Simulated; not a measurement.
# C7Mn2P2, a composed functional: a self-consistent calculation at fixed positions

Program: an electronic-structure code (development build), plane waves with its own PAW datasets. The cell is a known structure type with other elements put in, at an estimated volume. It was generated, and needn't be a real material.

## Input

Lengths are in Å, energies in eV and positions fractional. Keys for the starting density, mixing and convergence are left out.

```yaml
crystal:
  lattice:
    - [3.240863, 4.194058, 0.0]
    - [3.240863, -4.194058, 0.0]
    - [0.972758, 0.0, -4.330556]
  atoms:
    - { symbol: C, position: [0.0, 0.0, 0.0] }
    - { symbol: C, position: [0.388, 0.078, 0.292] }
    - { symbol: C, position: [0.922, 0.612, 0.708] }
    - { symbol: C, position: [0.612, 0.922, 0.708] }
    - { symbol: C, position: [0.078, 0.388, 0.292] }
    - { symbol: Mn, position: [0.307, 0.693, 0.5] }
    - { symbol: Mn, position: [0.693, 0.307, 0.5] }
    - { symbol: P, position: [0.21, 0.21, 0.108] }
    - { symbol: P, position: [0.79, 0.79, 0.892] }
    - { symbol: C, position: [0.392, 0.392, 0.767] }
    - { symbol: C, position: [0.608, 0.608, 0.233] }
kpoints:
  mp_grid: { grid: [4, 4, 4], shift: [0.5, 0.5, 0.0] }
magnetization:
  spin_polarized: false
scf:
  occupations: { method: fermi_dirac }
  lower_state_search: "off"
hamiltonian:
  pseudopotentials: { kind: paw }
  xc: { exchange: rpw86, correlation: vwn5 }
total_charge: -1
basis:
  ecutwfc: 420
```

## Result

- Free energy: -11256.1610 eV per cell, -1023.2874 eV per atom (its zero depends on the PAW datasets)
- Energy extrapolated to zero smearing: -11256.0159 eV per cell
- Valence electrons: 69
- k-points at the start of the run: 22
- Spin: not polarised

Electrons near each atom are the smooth valence density's integral over a sphere (radii in Å: C 1.06, Mn 1.40, P 1.39). The spheres may overlap, only waves up to 11 Å⁻¹ are summed, and the values aren't ionic charges.

| Atom | Electrons |
|---|---|
| C 1 | 4.60 |
| C 2 | 4.10 |
| C 3 | 4.10 |
| C 4 | 4.10 |
| C 5 | 4.10 |
| Mn 6 | 15.17 |
| Mn 7 | 15.17 |
| P 8 | 7.90 |
| P 9 | 7.90 |
| C 10 | 3.94 |
| C 11 | 3.94 |

Long-wave Fourier components of the smooth valence density, as its integral over the cell times exp(-iG·r), in electrons:

| h k l | d, Å | Re | Im |
|---|---|---|---|
| 0 1 0 | 5.050 | -8.34 | 0.00 |
| 1 0 0 | 5.050 | -8.34 | 0.00 |
| 0 0 1 | 4.331 | -19.5 | 0.00 |
| 1 -1 0 | 4.194 | -7.95 | 0.00 |
| 0 1 1 | 3.615 | 5.71 | 0.00 |
| 1 0 1 | 3.615 | 5.71 | 0.00 |
| 1 1 0 | 3.162 | 11.7 | 0.00 |
| 0 1 -1 | 3.035 | 14.6 | 0.00 |
| 1 0 -1 | 3.035 | 14.6 | 0.00 |
| 1 -1 1 | 3.013 | 22.5 | 0.00 |
| 1 -1 -1 | 3.013 | 22.5 | 0.00 |
| 1 1 1 | 2.871 | -25.0 | 0.00 |
| 1 -2 0 | 2.557 | 15.3 | 0.00 |
| 2 -1 0 | 2.557 | 15.3 | 0.00 |

This state isn't known to be the ground state.
